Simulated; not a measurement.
# MnPF6, r2SCAN: a self-consistent calculation at fixed positions

Program: an electronic-structure code (development build), plane waves with its own PAW datasets. The cell is a known structure type with other elements put in, at an estimated volume. It was generated, and needn't be a real material.

## Input

Lengths are in Å, energies in eV and positions fractional. Keys for the starting density, mixing and convergence are left out.

```yaml
crystal:
  lattice:
    - [5.39723743, 0.0, 0.0]
    - [-2.69861921, 4.67414785, 0.0]
    - [0.0, -3.11609557, 4.81057756]
  atoms:
    - { symbol: Mn, position: [0.5, 0.0, 0.5] }
    - { symbol: P, position: [0.0, 0.0, 0.0] }
    - { symbol: F, position: [0.3427, 0.4819, 0.2427] }
    - { symbol: F, position: [0.7608, 0.1035, 0.2427] }
    - { symbol: F, position: [0.1392, 0.9, 0.2427] }
    - { symbol: F, position: [0.6573, 0.5181, 0.7573] }
    - { symbol: F, position: [0.2392, 0.8965, 0.7573] }
    - { symbol: F, position: [0.8608, 0.1, 0.7573] }
kpoints:
  mp_grid: { grid: [4, 5, 4], shift: [0.5, 0.5, 0.0] }
magnetization:
  spin_polarized: true
scf:
  occupations: { method: fermi_dirac }
hamiltonian:
  pseudopotentials: { kind: paw }
  xc: r2scan
basis:
  ecutwfc: 500
```

## Result

- Free energy: -9522.1877 eV per cell, -1190.2735 eV per atom (its zero depends on the PAW datasets)
- Energy extrapolated to zero smearing: -9522.1738 eV per cell
- Valence electrons: 62
- k-points at the start of the run: 40
- Spin: collinear
- Total spin moment of the cell: about 4.0 μB

Electrons near each atom are the smooth valence density's integral over a sphere (radii in Å: Mn 1.40, P 1.39, F 0.96). The spheres may overlap, only waves up to 11 Å⁻¹ are summed, and the values aren't ionic charges. The spin moments are the program's own, from other spheres that don't overlap.

| Atom | Electrons | Spin moment, μB |
|---|---|---|
| Mn 1 | 13.92 | 4.05 |
| P 2 | 4.54 | -0.14 |
| F 3 | 6.68 | -0.06 |
| F 4 | 6.68 | -0.06 |
| F 5 | 6.68 | -0.06 |
| F 6 | 6.68 | -0.06 |
| F 7 | 6.68 | -0.06 |
| F 8 | 6.68 | -0.06 |

Long-wave Fourier components of the smooth valence density, as its integral over the cell times exp(-iG·r), in electrons:

| h k l | d, Å | Re | Im |
|---|---|---|---|
| 0 0 1 | 4.811 | -7.75 | 0.00 |
| 1 0 0 | 4.447 | -7.45 | 0.00 |
| 1 -1 0 | 4.447 | -7.45 | 0.00 |
| 0 1 -1 | 4.447 | -7.45 | 0.00 |
| 1 0 -1 | 3.923 | 21.1 | 0.00 |
| 0 1 0 | 3.923 | 21.1 | 0.00 |
| 1 -1 1 | 3.923 | 21.1 | 0.00 |
| 0 1 -2 | 2.856 | 4.77 | 0.00 |
| 1 0 1 | 2.856 | 4.77 | 0.00 |
| 1 -1 -1 | 2.856 | 4.77 | 0.00 |
| 2 -1 0 | 2.699 | -2.69 | 0.00 |
| 1 1 -1 | 2.699 | -2.69 | 0.00 |
| 1 -2 1 | 2.699 | -2.69 | 0.00 |
| 1 0 -2 | 2.456 | -9.23 | 0.00 |

This state isn't known to be the ground state.
